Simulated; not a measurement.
# Cd2N2Br2K2Se2O6, r2SCAN: a self-consistent calculation at fixed positions

Program: an electronic-structure code (development build), plane waves with its own PAW datasets. The cell is a stack of two films. It was generated, and needn't be a real material.

## Input

Lengths are in Å, energies in eV and positions fractional. Keys for the starting density, mixing and convergence are left out.

```yaml
crystal:
  lattice:
    - [7.158684, 0.049169, 0.063573]
    - [0.039977, 5.867834, 0.00235]
    - [0.073633, 0.003348, 8.485305]
  atoms:
    - { symbol: Cd, position: [0.234599, 0.676759, 0.225126] }
    - { symbol: "N", position: [0.059938, 0.936043, 0.110587] }
    - { symbol: "N", position: [0.405458, 0.417298, 0.325822] }
    - { symbol: Br, position: [0.544939, 0.91738, 0.100411] }
    - { symbol: Br, position: [0.925269, 0.446651, 0.330903] }
    - { symbol: K, position: [0.385622, 0.722151, 0.826892] }
    - { symbol: K, position: [0.627013, 0.228326, 0.709686] }
    - { symbol: Cd, position: [0.187742, 0.233696, 0.520894] }
    - { symbol: Se, position: [0.96676, 0.71781, 0.656743] }
    - { symbol: Se, position: [0.053351, 0.224495, 0.895714] }
    - { symbol: O, position: [0.929455, 0.963691, 0.520877] }
    - { symbol: O, position: [0.783311, 0.73083, 0.756833] }
    - { symbol: O, position: [0.923848, 0.495607, 0.520165] }
    - { symbol: O, position: [0.413407, 0.495835, 0.50067] }
    - { symbol: O, position: [0.423575, 0.958431, 0.507155] }
    - { symbol: O, position: [0.249602, 0.234963, 0.777409] }
kpoints:
  mp_grid: { grid: [3, 3, 2], shift: [0.5, 0.0, 0.0] }
magnetization:
  spin_polarized: false
scf:
  occupations: { method: gaussian, width: 0.0296 }
  lower_state_search: "off"
hamiltonian:
  pseudopotentials: { kind: paw }
  xc: r2scan
basis:
  ecutwfc: 500
```

## Result

- Free energy: -40326.1504 eV per cell, -2520.3844 eV per atom (its zero depends on the PAW datasets)
- Energy extrapolated to zero smearing: -40326.1484 eV per cell
- Valence electrons: 150
- k-points at the start of the run: 10
- Spin: not polarised

Electrons near each atom are the smooth valence density's integral over a sphere (radii in Å: Cd 1.40, N 1.02, Br 1.40, K 1.40, Se 1.40, O 0.95). The spheres may overlap, only waves up to 11 Å⁻¹ are summed, and the values aren't ionic charges.

| Atom | Electrons |
|---|---|
| Cd 1 | 18.73 |
| N 2 | 4.28 |
| N 3 | 4.55 |
| Br 4 | 6.03 |
| Br 5 | 6.83 |
| K 6 | 7.85 |
| K 7 | 7.82 |
| Cd 8 | 18.64 |
| Se 9 | 16.75 |
| Se 10 | 15.29 |
| O 11 | 5.55 |
| O 12 | 5.89 |
| O 13 | 5.98 |
| O 14 | 5.49 |
| O 15 | 5.35 |
| O 16 | 5.71 |

Long-wave Fourier components of the smooth valence density, as its integral over the cell times exp(-iG·r), in electrons:

| h k l | d, Å | Re | Im |
|---|---|---|---|
| 0 0 1 | 8.484 | -28.6 | 17.3 |
| 1 0 0 | 7.157 | 26.6 | -37.1 |
| 0 1 0 | 5.867 | -6.57 | 1.09 |
| 1 0 1 | 5.519 | -22.2 | 14.9 |
| 1 0 -1 | 5.424 | 9.93 | -6.26 |
| 0 1 1 | 4.827 | 23.8 | 16.7 |
| 0 1 -1 | 4.824 | -3.77 | -0.48 |
| 1 1 0 | 4.568 | -11.2 | 0.33 |
| 1 -1 0 | 4.508 | 7.44 | 9.18 |
| 0 0 2 | 4.242 | -2.83 | -8.68 |
| 1 1 1 | 4.042 | 23.1 | -33.2 |
| 1 1 -1 | 4.003 | 10.9 | 10.4 |
| 1 -1 1 | 3.998 | -2.02 | 37.3 |
| 1 -1 -1 | 3.963 | -20.8 | -6.69 |

This state isn't known to be the ground state.
